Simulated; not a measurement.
# IrO6Be2Ca, PBE: a self-consistent calculation at fixed positions

Program: an electronic-structure code (development build), plane waves with its own PAW datasets. The cell is a known structure type with other elements put in, at an estimated volume. It was generated, and needn't be a real material.

## Input

Lengths are in Å, energies in eV and positions fractional. Keys for the starting density, mixing and convergence are left out.

```yaml
crystal:
  lattice:
    - [0.0, 3.545681, 3.545681]
    - [3.545681, 0.0, 3.545681]
    - [3.545681, 3.545681, 0.0]
  atoms:
    - { symbol: Ir, position: [0.5, 0.5, 0.5] }
    - { symbol: O, position: [0.7326, 0.2674, 0.2674] }
    - { symbol: O, position: [0.2674, 0.7326, 0.2674] }
    - { symbol: O, position: [0.2674, 0.7326, 0.7326] }
    - { symbol: O, position: [0.7326, 0.2674, 0.7326] }
    - { symbol: O, position: [0.2674, 0.2674, 0.7326] }
    - { symbol: O, position: [0.7326, 0.7326, 0.2674] }
    - { symbol: Be, position: [0.25, 0.25, 0.25] }
    - { symbol: Be, position: [0.75, 0.75, 0.75] }
    - { symbol: Ca, position: [0.0, 0.0, 0.0] }
kpoints:
  mp_grid: { grid: [5, 5, 5], shift: [0.0, 0.0, 0.0] }
magnetization:
  spin_polarized: false
scf:
  occupations: { method: gaussian, width: 0.15 }
  lower_state_search: "off"
hamiltonian:
  pseudopotentials: { kind: paw }
  xc: pbe
basis:
  ecutwfc: 420
```

## Result

- Free energy: -17320.4150 eV per cell, -1732.0415 eV per atom (its zero depends on the PAW datasets)
- Energy extrapolated to zero smearing: -17320.3959 eV per cell
- Valence electrons: 67
- k-points at the start of the run: 10
- Spin: not polarised

Electrons near each atom are the smooth valence density's integral over a sphere (radii in Å: Ir 1.40, O 0.95, Be 1.31, Ca 1.40). The spheres may overlap, only waves up to 11 Å⁻¹ are summed, and the values aren't ionic charges.

| Atom | Electrons |
|---|---|
| Ir 1 | 21.48 |
| O 2 | 6.09 |
| O 3 | 6.09 |
| O 4 | 6.09 |
| O 5 | 6.09 |
| O 6 | 6.09 |
| O 7 | 6.09 |
| Be 8 | 1.04 |
| Be 9 | 1.04 |
| Ca 10 | 10.96 |

Long-wave Fourier components of the smooth valence density, as its integral over the cell times exp(-iG·r), in electrons:

| h k l | d, Å | Re | Im |
|---|---|---|---|
| 0 0 1 | 4.094 | -8.23 | 0.00 |
| 0 1 0 | 4.094 | -8.23 | 0.00 |
| 1 0 0 | 4.094 | -8.23 | 0.00 |
| 1 1 1 | 4.094 | -8.23 | 0.00 |
| 0 1 1 | 3.546 | 26.7 | 0.00 |
| 1 0 1 | 3.546 | 26.7 | 0.00 |
| 1 1 0 | 3.546 | 26.7 | 0.00 |
| 0 1 -1 | 2.507 | 5.55 | 0.00 |
| 1 0 -1 | 2.507 | 5.55 | 0.00 |
| 1 1 2 | 2.507 | 5.55 | 0.00 |
| 1 2 1 | 2.507 | 5.55 | 0.00 |
| 1 -1 0 | 2.507 | 5.55 | 0.00 |
| 2 1 1 | 2.507 | 5.55 | 0.00 |
| 0 1 2 | 2.138 | -1.70 | 0.00 |

This state isn't known to be the ground state.
